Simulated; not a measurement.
# Se2H14, PBE: a self-consistent calculation at fixed positions

Program: an electronic-structure code (development build), plane waves with its own PAW datasets. The cell is a known structure type with other elements put in, then strained and with its atoms displaced. It was generated, and needn't be a real material.

## Input

Lengths are in Å, energies in eV and positions fractional. Keys for the starting density, mixing and convergence are left out.

```yaml
crystal:
  lattice:
    - [2.615979, 0.012838, 0.031922]
    - [1.286926, -4.297049, 0.055455]
    - [-0.168663, 0.127186, -13.91277]
  atoms:
    - { symbol: Se, position: [0.16877, 0.680944, 0.773837] }
    - { symbol: Se, position: [0.786807, 0.250159, 0.238715] }
    - { symbol: H, position: [0.397325, 0.087739, 0.726867] }
    - { symbol: H, position: [0.570729, 0.819195, 0.252911] }
    - { symbol: H, position: [0.317705, 0.472624, 0.362281] }
    - { symbol: H, position: [0.760651, 0.494222, 0.841938] }
    - { symbol: H, position: [0.749955, 0.480638, 0.662049] }
    - { symbol: H, position: [0.265893, 0.548142, 0.137808] }
    - { symbol: H, position: [0.955332, 0.964244, 0.881148] }
    - { symbol: H, position: [0.935951, 0.995759, 0.378448] }
    - { symbol: H, position: [0.026742, 0.011591, 0.101199] }
    - { symbol: H, position: [0.011545, 0.946045, 0.607424] }
    - { symbol: H, position: [0.353107, 0.277744, 0.973991] }
    - { symbol: H, position: [0.554927, 0.669788, 0.500625] }
    - { symbol: H, position: [0.540672, 0.790513, 0.997692] }
    - { symbol: H, position: [0.41882, 0.276032, 0.503589] }
kpoints:
  mp_grid: { grid: [7, 4, 2], shift: [0.5, 0.0, 0.0] }
magnetization:
  spin_polarized: false
scf:
  occupations: { method: methfessel_paxton, width: 0.023 }
  lower_state_search: "off"
hamiltonian:
  pseudopotentials: { kind: paw }
  xc: pbe
basis:
  ecutwfc: 420
```

## Result

- Free energy: -11136.3940 eV per cell, -696.0246 eV per atom (its zero depends on the PAW datasets)
- Energy extrapolated to zero smearing: -11136.3940 eV per cell
- Valence electrons: 46
- k-points at the start of the run: 30
- Spin: not polarised

Electrons near each atom are the smooth valence density's integral over a sphere (radii in Å: Se 1.40, H 0.66). The spheres may overlap, only waves up to 11 Å⁻¹ are summed, and the values aren't ionic charges.

| Atom | Electrons |
|---|---|
| Se 1 | 14.96 |
| Se 2 | 14.75 |
| H 3 | 0.48 |
| H 4 | 0.46 |
| H 5 | 0.44 |
| H 6 | 0.59 |
| H 7 | 0.48 |
| H 8 | 0.46 |
| H 9 | 0.50 |
| H 10 | 0.45 |
| H 11 | 0.44 |
| H 12 | 0.41 |
| H 13 | 0.42 |
| H 14 | 0.39 |
| H 15 | 0.41 |
| H 16 | 0.40 |

Long-wave Fourier components of the smooth valence density, as its integral over the cell times exp(-iG·r), in electrons:

| h k l | d, Å | Re | Im |
|---|---|---|---|
| 0 0 1 | 13.908 | 3.32 | 0.23 |
| 0 0 2 | 6.954 | -27.0 | 2.33 |
| 0 0 3 | 4.636 | -8.03 | 0.91 |
| 0 1 0 | 4.303 | -4.84 | -0.66 |
| 0 1 -1 | 4.132 | 22.6 | 6.21 |
| 0 1 1 | 4.089 | -23.1 | -4.03 |
| 0 1 -2 | 3.690 | 9.45 | 2.81 |
| 0 1 2 | 3.629 | 0.22 | -0.39 |
| 0 0 4 | 3.477 | 19.9 | -3.06 |
| 0 1 -3 | 3.183 | -16.3 | -6.72 |
| 0 1 3 | 3.125 | 21.7 | 1.97 |
| 0 0 5 | 2.782 | 9.82 | -1.85 |
| 0 1 -4 | 2.729 | -11.9 | -4.36 |
| 0 1 4 | 2.680 | 4.91 | 0.02 |

This state isn't known to be the ground state.
